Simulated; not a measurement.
# Cu2GeZnS4, r2SCAN: a self-consistent calculation at fixed positions

Program: an electronic-structure code (development build), plane waves with its own PAW datasets. The cell is a known structure type with other elements put in, at an estimated volume. It was generated, and needn't be a real material.

## Input

Lengths are in Å, energies in eV and positions fractional. Keys for the starting density, mixing and convergence are left out.

```yaml
crystal:
  lattice:
    - [0.0, 5.396277, 0.0]
    - [5.396277, 0.0, 0.0]
    - [2.698138, 2.698138, -5.31203]
  atoms:
    - { symbol: Cu, position: [0.25, 0.75, 0.5] }
    - { symbol: Cu, position: [0.75, 0.25, 0.5] }
    - { symbol: Ge, position: [0.5, 0.5, 0.0] }
    - { symbol: Zn, position: [0.0, 0.0, 0.0] }
    - { symbol: S, position: [0.3794, 0.3794, 0.7526] }
    - { symbol: S, position: [0.6206, 0.132, 0.2474] }
    - { symbol: S, position: [0.868, 0.868, 0.7526] }
    - { symbol: S, position: [0.132, 0.6206, 0.2474] }
kpoints:
  mp_grid: { grid: [4, 4, 4], shift: [0.0, 0.0, 0.0] }
magnetization:
  spin_polarized: false
scf:
  occupations: { method: methfessel_paxton, width: 0.1637 }
  lower_state_search: "off"
hamiltonian:
  pseudopotentials: { kind: paw }
  xc: r2scan
basis:
  ecutwfc: 500
```

## Result

- Free energy: -24518.6897 eV per cell, -3064.8362 eV per atom (its zero depends on the PAW datasets)
- Energy extrapolated to zero smearing: -24518.6898 eV per cell
- Valence electrons: 88
- k-points at the start of the run: 13
- Spin: not polarised

Electrons near each atom are the smooth valence density's integral over a sphere (radii in Å: Cu 1.40, Ge 1.40, Zn 1.40, S 1.32). The spheres may overlap, only waves up to 11 Å⁻¹ are summed, and the values aren't ionic charges.

| Atom | Electrons |
|---|---|
| Cu 1 | 18.72 |
| Cu 2 | 18.72 |
| Ge 3 | 13.20 |
| Zn 4 | 11.43 |
| S 5 | 5.46 |
| S 6 | 5.46 |
| S 7 | 5.46 |
| S 8 | 5.46 |

Long-wave Fourier components of the smooth valence density, as its integral over the cell times exp(-iG·r), in electrons:

| h k l | d, Å | Re | Im |
|---|---|---|---|
| 0 0 1 | 5.312 | -11.8 | 0.00 |
| 0 1 0 | 4.811 | -1.96 | 0.00 |
| 0 1 1 | 4.811 | -1.96 | 0.00 |
| 1 0 0 | 4.811 | -1.96 | 0.00 |
| 1 0 1 | 4.811 | -1.96 | 0.00 |
| 1 1 1 | 3.816 | -11.9 | 0.00 |
| 1 -1 0 | 3.816 | -11.9 | 0.00 |
| 1 1 0 | 3.099 | 47.9 | 11.1 |
| 1 1 2 | 3.099 | 47.9 | -11.1 |
| 1 -1 1 | 3.099 | 47.9 | 11.1 |
| 1 -1 -1 | 3.099 | 47.9 | -11.1 |
| 0 1 2 | 2.961 | -0.80 | 0.00 |
| 0 1 -1 | 2.961 | -0.80 | 0.00 |
| 1 0 2 | 2.961 | -0.80 | 0.00 |

This state isn't known to be the ground state.
